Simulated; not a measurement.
# Sr4Zn4As6, PBE: a self-consistent calculation at fixed positions

Program: an electronic-structure code (development build), plane waves with its own PAW datasets. The cell is a slab in vacuum. It was generated, and needn't be a real material.

## Input

Lengths are in Å, energies in eV and positions fractional. Keys for the starting density, mixing and convergence are left out.

```yaml
crystal:
  lattice:
    - [8.312643, 0.0, 0.0]
    - [-2.01723, 9.923001, 0.0]
    - [0.0, 0.0, 12.912222]
  atoms:
    - { symbol: Sr, position: [0.82601, 0.408768, 0.166879] }
    - { symbol: Sr, position: [0.098835, 0.698389, 0.034892] }
    - { symbol: Sr, position: [0.647631, 0.992637, 0.232656] }
    - { symbol: Sr, position: [0.25479, 0.026151, 0.010063] }
    - { symbol: Zn, position: [0.738046, 0.727625, 0.103518] }
    - { symbol: Zn, position: [0.161623, 0.277841, 0.082801] }
    - { symbol: Zn, position: [0.353815, 0.713506, 0.21325] }
    - { symbol: Zn, position: [0.402124, 0.44144, 0.282948] }
    - { symbol: As, position: [0.935304, 0.914466, 0.105588] }
    - { symbol: As, position: [0.984558, 0.112039, 0.067128] }
    - { symbol: As, position: [0.440128, 0.227214, 0.147595] }
    - { symbol: As, position: [0.521609, 0.831221, 0.042411] }
    - { symbol: As, position: [0.180547, 0.501725, 0.21327] }
    - { symbol: As, position: [0.667693, 0.590736, 0.290772] }
kpoints:
  mp_grid: { grid: [3, 2, 1], shift: [0.5, 0.0, 0.0] }
magnetization:
  spin_polarized: false
scf:
  occupations: { method: fermi_dirac }
  lower_state_search: "off"
hamiltonian:
  pseudopotentials: { kind: paw }
  xc: pbe
basis:
  ecutwfc: 420
```

## Result

- Free energy: -56587.1343 eV per cell, -4041.9382 eV per atom (its zero depends on the PAW datasets)
- Energy extrapolated to zero smearing: -56587.0361 eV per cell
- Valence electrons: 178
- k-points at the start of the run: 4
- Spin: not polarised

Electrons near each atom are the smooth valence density's integral over a sphere (radii in Å: Sr 1.40, Zn 1.40, As 1.40). The spheres may overlap, only waves up to 11 Å⁻¹ are summed, and the values aren't ionic charges.

| Atom | Electrons |
|---|---|
| Sr 1 | 8.03 |
| Sr 2 | 8.07 |
| Sr 3 | 8.00 |
| Sr 4 | 8.21 |
| Zn 5 | 11.40 |
| Zn 6 | 11.58 |
| Zn 7 | 11.13 |
| Zn 8 | 11.29 |
| As 9 | 14.66 |
| As 10 | 14.90 |
| As 11 | 13.93 |
| As 12 | 13.97 |
| As 13 | 14.21 |
| As 14 | 13.90 |

Long-wave Fourier components of the smooth valence density, as its integral over the cell times exp(-iG·r), in electrons:

| h k l | d, Å | Re | Im |
|---|---|---|---|
| 0 0 1 | 12.912 | 91.6 | -115 |
| 0 1 0 | 9.923 | -3.81 | 14.1 |
| 1 0 0 | 8.146 | -6.87 | -9.75 |
| 0 1 1 | 7.868 | 35.4 | 28.2 |
| 0 1 -1 | 7.868 | 22.6 | -16.9 |
| 1 -1 0 | 7.019 | 33.7 | 21.1 |
| 1 0 1 | 6.890 | 14.5 | 4.35 |
| 1 0 -1 | 6.890 | 18.7 | -24.5 |
| 0 0 2 | 6.456 | -11.6 | -77.0 |
| 1 -1 1 | 6.167 | 31.1 | -11.8 |
| 1 -1 -1 | 6.167 | -1.69 | 31.7 |
| 1 1 0 | 5.759 | -10.3 | -0.96 |
| 0 1 2 | 5.412 | 43.4 | -17.5 |
| 0 1 -2 | 5.412 | 50.1 | 21.2 |

This state isn't known to be the ground state.
